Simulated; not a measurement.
# PrCu3, PBE: a self-consistent calculation at fixed positions

Program: an electronic-structure code (development build), plane waves with its own PAW datasets. The cell is a known structure type with other elements put in, at an estimated volume. It was generated, and needn't be a real material.

## Input

Lengths are in Å, energies in eV and positions fractional. Keys for the starting density, mixing and convergence are left out.

```yaml
crystal:
  lattice:
    - [4.08902799, 0.0, 0.0]
    - [0.0, 4.08902799, 0.0]
    - [0.0, 0.0, 4.08902799]
  atoms:
    - { symbol: Pr, position: [0.0, 0.0, 0.0], spin: 2, spin_axis: [0.44721, 0.0, 0.89443] }
    - { symbol: Cu, position: [0.0, 0.5, 0.5], spin: 1, spin_axis: [0.44721, 0.0, -0.89443] }
    - { symbol: Cu, position: [0.5, 0.0, 0.5], spin: 1, spin_axis: [0.44721, 0.0, 0.89443] }
    - { symbol: Cu, position: [0.5, 0.5, 0.0], spin: 1, spin_axis: [0.44721, 0.0, -0.89443] }
kpoints:
  mp_grid: { grid: [5, 5, 5], shift: [0.0, 0.0, 0.0] }
magnetization:
  noncollinear: true
  spin_orbit: false
scf:
  occupations: { method: fermi_dirac, width: 0.1135 }
hamiltonian:
  pseudopotentials: { kind: paw }
  xc: pbe
basis:
  ecutwfc: 420
```

## Result

- Free energy: -26809.2246 eV per cell, -6702.3062 eV per atom (its zero depends on the PAW datasets)
- Energy extrapolated to zero smearing: -26809.0688 eV per cell
- Valence electrons: 70
- k-points at the start of the run: 125 (the crystal's symmetry wasn't imposed)
- Spin: spinor wavefunctions
- Total spin moment of the cell: about (1.0, 0.0, 1.8) μB

Electrons near each atom are the smooth valence density's integral over a sphere (radii in Å: Pr 1.40, Cu 1.40). The spheres may overlap, only waves up to 11 Å⁻¹ are summed, and the values aren't ionic charges. The spin moments are the program's own, under a smooth weight round each atom that overlaps its neighbours', so an atom can show some of a neighbour's spin and they needn't add up to the total.

| Atom | Electrons | Spin moment (x, y, z), μB |
|---|---|---|
| Pr 1 | 10.57 | 0.85, 0.00, 1.63 |
| Cu 2 | 18.45 | 0.00, 0.00, 0.00 |
| Cu 3 | 18.45 | 0.00, 0.00, 0.00 |
| Cu 4 | 18.45 | 0.00, 0.00, 0.00 |

Long-wave Fourier components of the smooth valence density, as its integral over the cell times exp(-iG·r), in electrons:

| h k l | d, Å | Re | Im |
|---|---|---|---|
| 0 0 1 | 4.089 | -8.36 | 0.00 |
| 0 1 0 | 4.089 | -8.36 | 0.00 |
| 1 0 0 | 4.089 | -8.36 | 0.00 |
| 0 1 1 | 2.891 | -8.96 | 0.00 |
| 0 1 -1 | 2.891 | -8.96 | 0.00 |
| 1 0 1 | 2.891 | -8.96 | 0.00 |
| 1 0 -1 | 2.891 | -8.96 | 0.00 |
| 1 1 0 | 2.891 | -8.96 | 0.00 |
| 1 -1 0 | 2.891 | -8.96 | 0.00 |
| 1 1 1 | 2.361 | 42.0 | 0.00 |
| 1 1 -1 | 2.361 | 42.0 | 0.00 |
| 1 -1 1 | 2.361 | 42.0 | 0.00 |
| 1 -1 -1 | 2.361 | 42.0 | 0.00 |
| 0 0 2 | 2.045 | 37.2 | 0.00 |

This state isn't known to be the ground state. An open f shell has many self-consistent states, and a run often ends in a higher one.
